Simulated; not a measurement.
# P2Zn4N6, LDA: a self-consistent calculation at fixed positions

Program: an electronic-structure code (development build), plane waves with its own PAW datasets. The cell is a known structure type with other elements put in, then strained and with its atoms displaced. It was generated, and needn't be a real material.

## Input

Lengths are in Å, energies in eV and positions fractional. Keys for the starting density, mixing and convergence are left out.

```yaml
crystal:
  lattice:
    - [4.837919, 2.791526, -0.004844]
    - [4.836682, -2.789384, 0.000702]
    - [0.002013, 0.004668, -4.700257]
  atoms:
    - { symbol: P, position: [0.334187, 0.647735, 0.972795] }
    - { symbol: P, position: [0.632402, 0.355772, 0.494055] }
    - { symbol: Zn, position: [0.968908, 0.348633, 0.045054] }
    - { symbol: Zn, position: [0.040874, 0.625122, 0.564363] }
    - { symbol: Zn, position: [0.672619, 0.991681, 0.044848] }
    - { symbol: Zn, position: [0.369461, 0.961473, 0.599779] }
    - { symbol: "N", position: [0.326707, 0.662509, 0.599418] }
    - { symbol: "N", position: [0.673163, 0.318114, 0.150532] }
    - { symbol: "N", position: [0.893038, 0.393064, 0.605366] }
    - { symbol: "N", position: [0.086368, 0.585543, 0.094412] }
    - { symbol: "N", position: [0.62852, 0.106053, 0.573669] }
    - { symbol: "N", position: [0.39463, 0.917509, 0.116005] }
kpoints:
  mp_grid: { grid: [4, 4, 4], shift: [0.5, 0.5, 0.0] }
magnetization:
  spin_polarized: false
scf:
  occupations: { method: fermi_dirac, width: 0.0263 }
  lower_state_search: "off"
hamiltonian:
  pseudopotentials: { kind: paw }
  xc: lda
basis:
  ecutwfc: 420
```

## Result

- Free energy: -16679.4985 eV per cell, -1389.9582 eV per atom (its zero depends on the PAW datasets)
- Energy extrapolated to zero smearing: -16679.4985 eV per cell
- Valence electrons: 88
- k-points at the start of the run: 32
- Spin: not polarised

Electrons near each atom are the smooth valence density's integral over a sphere (radii in Å: P 1.39, Zn 1.40, N 1.02). The spheres may overlap, only waves up to 11 Å⁻¹ are summed, and the values aren't ionic charges.

| Atom | Electrons |
|---|---|
| P 1 | 6.11 |
| P 2 | 8.11 |
| Zn 3 | 12.34 |
| Zn 4 | 12.32 |
| Zn 5 | 12.00 |
| Zn 6 | 11.89 |
| N 7 | 5.41 |
| N 8 | 5.27 |
| N 9 | 5.09 |
| N 10 | 5.10 |
| N 11 | 5.29 |
| N 12 | 4.89 |

Long-wave Fourier components of the smooth valence density, as the integral over the cell of the density times exp(-iG·r), in electrons:

| h k l | d, Å | Re | Im |
|---|---|---|---|
| 1 1 0 | 4.837 | -9.76 | 0.37 |
| 1 0 0 | 4.835 | 1.13 | 1.63 |
| 0 1 0 | 4.833 | -0.86 | 0.50 |
| 0 0 1 | 4.700 | 0.41 | 2.96 |
| 1 0 1 | 3.374 | 9.61 | 10.0 |
| 1 1 1 | 3.372 | -1.22 | -2.93 |
| 0 1 -1 | 3.372 | 8.22 | -9.16 |
| 1 1 -1 | 3.369 | -4.23 | -0.20 |
| 0 1 1 | 3.368 | -3.28 | -7.83 |
| 1 0 -1 | 3.367 | -4.42 | 10.7 |
| 2 1 0 | 2.793 | -16.6 | 1.13 |
| 1 2 0 | 2.792 | -16.8 | -3.22 |
| 1 -1 0 | 2.791 | -40.5 | 4.48 |
| 2 2 0 | 2.419 | -17.7 | 0.28 |

This state isn't known to be the ground state.
